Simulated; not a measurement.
# Li6P2O8, PBE: a self-consistent calculation at fixed positions

Program: an electronic-structure code (development build), plane waves with its own PAW datasets. The cell is a slab in vacuum. It was generated, and needn't be a real material.

## Input

Lengths are in Å, energies in eV and positions fractional. Keys for the starting density, mixing and convergence are left out.

```yaml
crystal:
  lattice:
    - [4.803569, 0.0, 0.0]
    - [-0.038393, -5.705645, 0.0]
    - [0.0, 0.0, 17.923903]
  atoms:
    - { symbol: Li, position: [0.016001, 0.24748, 0.097518] }
    - { symbol: Li, position: [0.523322, 0.24229, 0.201821] }
    - { symbol: Li, position: [0.027849, 0.750705, 0.100115] }
    - { symbol: Li, position: [0.51442, 0.743497, 0.203221] }
    - { symbol: Li, position: [0.02234, 0.488206, 0.255005] }
    - { symbol: Li, position: [0.512256, 0.003281, 0.046175] }
    - { symbol: P, position: [0.007269, 0.989561, 0.247816] }
    - { symbol: P, position: [0.503844, 0.495199, 0.051754] }
    - { symbol: O, position: [0.108001, 0.19514, 0.206333] }
    - { symbol: O, position: [0.605911, 0.284652, 0.093638] }
    - { symbol: O, position: [0.114063, 0.789556, 0.205237] }
    - { symbol: O, position: [0.609569, 0.704678, 0.09541] }
    - { symbol: O, position: [0.104802, 0.996978, 0.031733] }
    - { symbol: O, position: [0.609682, 0.48817, 0.269097] }
    - { symbol: O, position: [0.183214, 0.504119, 0.056242] }
    - { symbol: O, position: [0.688551, 0.991683, 0.246095] }
kpoints:
  mp_grid: { grid: [4, 3, 1], shift: [0.5, 0.0, 0.0] }
magnetization:
  spin_polarized: false
scf:
  occupations: { method: fermi_dirac }
  lower_state_search: "off"
hamiltonian:
  pseudopotentials: { kind: paw }
  xc: pbe
basis:
  ecutwfc: 420
```

## Result

- Free energy: -7283.6195 eV per cell, -455.2262 eV per atom (its zero depends on the PAW datasets)
- Energy extrapolated to zero smearing: -7283.3859 eV per cell
- Valence electrons: 76
- k-points at the start of the run: 6
- Spin: not polarised

Electrons near each atom are the smooth valence density's integral over a sphere (radii in Å: Li 1.40, P 1.39, O 0.95). The spheres may overlap, only waves up to 11 Å⁻¹ are summed, and the values aren't ionic charges.

| Atom | Electrons |
|---|---|
| Li 1 | 3.88 |
| Li 2 | 3.90 |
| Li 3 | 4.05 |
| Li 4 | 3.95 |
| Li 5 | 3.25 |
| Li 6 | 3.42 |
| P 7 | 9.10 |
| P 8 | 8.59 |
| O 9 | 5.98 |
| O 10 | 5.94 |
| O 11 | 5.98 |
| O 12 | 5.92 |
| O 13 | 5.45 |
| O 14 | 5.45 |
| O 15 | 5.88 |
| O 16 | 5.89 |

Long-wave Fourier components of the smooth valence density, as the integral over the cell of the density times exp(-iG·r), in electrons:

| h k l | d, Å | Re | Im |
|---|---|---|---|
| 0 0 1 | 17.924 | 37.9 | -52.4 |
| 0 0 2 | 8.962 | -11.3 | -34.3 |
| 0 0 3 | 5.975 | -3.18 | -1.07 |
| 0 1 0 | 5.706 | 0.56 | 0.09 |
| 0 1 1 | 5.437 | -0.86 | -1.23 |
| 0 1 -1 | 5.437 | -1.10 | 1.44 |
| 0 1 2 | 4.813 | -3.81 | 0.81 |
| 0 1 -2 | 4.813 | -4.37 | -1.09 |
| 1 0 0 | 4.803 | 0.09 | -0.24 |
| 1 0 1 | 4.640 | 2.75 | -5.10 |
| 1 0 -1 | 4.640 | -3.44 | -4.40 |
| 0 0 4 | 4.481 | 16.7 | -12.5 |
| 1 0 2 | 4.234 | -4.56 | -6.21 |
| 1 0 -2 | 4.234 | 0.64 | -7.36 |

This state isn't known to be the ground state.
